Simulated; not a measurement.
# GeCu3, ωPBEh: a self-consistent calculation at fixed positions

Program: an electronic-structure code (development build), plane waves with its own PAW datasets. The cell is a known structure type with other elements put in, at an estimated volume. It was generated, and needn't be a real material.

## Input

Lengths are in Å, energies in eV and positions fractional. Keys for the starting density, mixing and convergence are left out.

```yaml
crystal:
  lattice:
    - [4.033158, 0.0, 0.0]
    - [0.0, 4.033158, 0.0]
    - [0.0, 0.0, 4.033158]
  atoms:
    - { symbol: Ge, position: [0.0, 0.0, 0.0] }
    - { symbol: Cu, position: [0.5, 0.0, 0.0] }
    - { symbol: Cu, position: [0.0, 0.5, 0.0] }
    - { symbol: Cu, position: [0.0, 0.0, 0.5] }
kpoints:
  mp_grid: { grid: [3, 3, 3], shift: [0, 0, 0] }
magnetization:
  spin_polarized: false
scf:
  occupations: { method: fermi_dirac }
hamiltonian:
  pseudopotentials: { kind: paw }
  xc: wpbeh
basis:
  ecutwfc: 420
```

## Result

The hybrid ran on the mesh above. Its free energy and density were then corrected to a 5×5×5 mesh, by adding the change that a PBE run showed between the two meshes.

- Free energy: -24163.5272 eV per cell, -6040.8818 eV per atom (its zero depends on the PAW datasets)
- Valence electrons: 71
- k-points at the start of the run: 4
- Spin: not polarised

Electrons near each atom are the smooth valence density's integral over a sphere (radii in Å: Ge 1.40, Cu 1.40). The spheres may overlap, only waves up to 11 Å⁻¹ are summed, and the values aren't ionic charges.

| Atom | Electrons |
|---|---|
| Ge 1 | 15.43 |
| Cu 2 | 19.09 |
| Cu 3 | 19.09 |
| Cu 4 | 19.09 |

Long-wave Fourier components of the smooth valence density, as the integral over the cell of the density times exp(-iG·r), in electrons:

| h k l | d, Å | Re | Im |
|---|---|---|---|
| 0 0 1 | 4.033 | 27.4 | 0.00 |
| 0 1 0 | 4.033 | 27.4 | 0.00 |
| 1 0 0 | 4.033 | 27.4 | 0.00 |
| 0 1 1 | 2.852 | -4.77 | 0.00 |
| 0 1 -1 | 2.852 | -4.77 | 0.00 |
| 1 0 1 | 2.852 | -4.77 | 0.00 |
| 1 0 -1 | 2.852 | -4.77 | 0.00 |
| 1 1 0 | 2.852 | -4.77 | 0.00 |
| 1 -1 0 | 2.852 | -4.77 | 0.00 |
| 1 1 1 | 2.329 | -30.0 | 0.00 |
| 1 1 -1 | 2.329 | -30.0 | 0.00 |
| 1 -1 1 | 2.329 | -30.0 | 0.00 |
| 1 -1 -1 | 2.329 | -30.0 | 0.00 |
| 0 0 2 | 2.017 | 41.8 | 0.00 |

This state isn't known to be the ground state.
